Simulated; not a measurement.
# CsHgBr3P, CAM-B3LYP: a self-consistent calculation at fixed positions

Program: an electronic-structure code (development build), plane waves with its own PAW datasets. The cell is a crystal's, with a point defect. It was generated, and needn't be a real material.

## Input

Lengths are in Å, energies in eV and positions fractional. Keys for the starting density, mixing and convergence are left out.

```yaml
crystal:
  lattice:
    - [5.926724, 0.002676, 0.017865]
    - [0.002676, 5.93826, -0.003891]
    - [0.017865, -0.003891, 5.945338]
  atoms:
    - { symbol: Cs, position: [0.006996, 0.001527, 0.002498] }
    - { symbol: Hg, position: [0.498015, 0.498245, 0.498033] }
    - { symbol: Br, position: [0.000558, 0.498289, 0.499806] }
    - { symbol: Br, position: [0.48541, 0.005874, 0.504602] }
    - { symbol: Br, position: [0.495868, 0.50554, 0.995505] }
    - { symbol: P, position: [0.772977, 0.21581, 0.46635] }
kpoints:
  mp_grid: { grid: [2, 2, 2], shift: [0, 0, 0] }
magnetization:
  spin_polarized: false
scf:
  occupations: { method: fermi_dirac, width: 0.012 }
hamiltonian:
  pseudopotentials: { kind: paw }
  xc: cam_b3lyp
basis:
  ecutwfc: 420
```

## Result

The hybrid ran on the mesh above. Its free energy and density were then corrected to a 3×3×3 mesh, by adding the change that a BLYP run showed between the two meshes.

- Free energy: -28692.5955 eV per cell, -4782.0992 eV per atom (its zero depends on the PAW datasets)
- Valence electrons: 55
- k-points at the start of the run: 8
- Spin: not polarised

Electrons near each atom are the smooth valence density's integral over a sphere (radii in Å: Cs 1.40, Hg 1.40, Br 1.40, P 1.39). The spheres may overlap, only waves up to 11 Å⁻¹ are summed, and the values aren't ionic charges.

| Atom | Electrons |
|---|---|
| Cs 1 | 6.67 |
| Hg 2 | 18.59 |
| Br 3 | 6.27 |
| Br 4 | 6.30 |
| Br 5 | 6.07 |
| P 6 | 5.02 |

Long-wave Fourier components of the smooth valence density, as its integral over the cell times exp(-iG·r), in electrons:

| h k l | d, Å | Re | Im |
|---|---|---|---|
| 0 0 1 | 5.945 | -20.1 | -0.83 |
| 0 1 0 | 5.938 | -15.9 | -4.09 |
| 1 0 0 | 5.927 | -16.1 | 2.64 |
| 1 0 1 | 4.210 | 15.9 | -2.83 |
| 0 1 -1 | 4.204 | 15.7 | 3.34 |
| 0 1 1 | 4.199 | 14.4 | 3.30 |
| 1 1 0 | 4.197 | 19.0 | -0.01 |
| 1 -1 0 | 4.193 | 13.3 | 0.64 |
| 1 0 -1 | 4.185 | 14.5 | -2.33 |
| 1 -1 1 | 3.435 | 2.81 | -0.02 |
| 1 1 1 | 3.434 | -1.44 | -1.28 |
| 1 1 -1 | 3.423 | -1.56 | 0.28 |
| 1 -1 -1 | 3.418 | 2.38 | -0.48 |
| 0 0 2 | 2.973 | 25.2 | 0.97 |

This state isn't known to be the ground state.
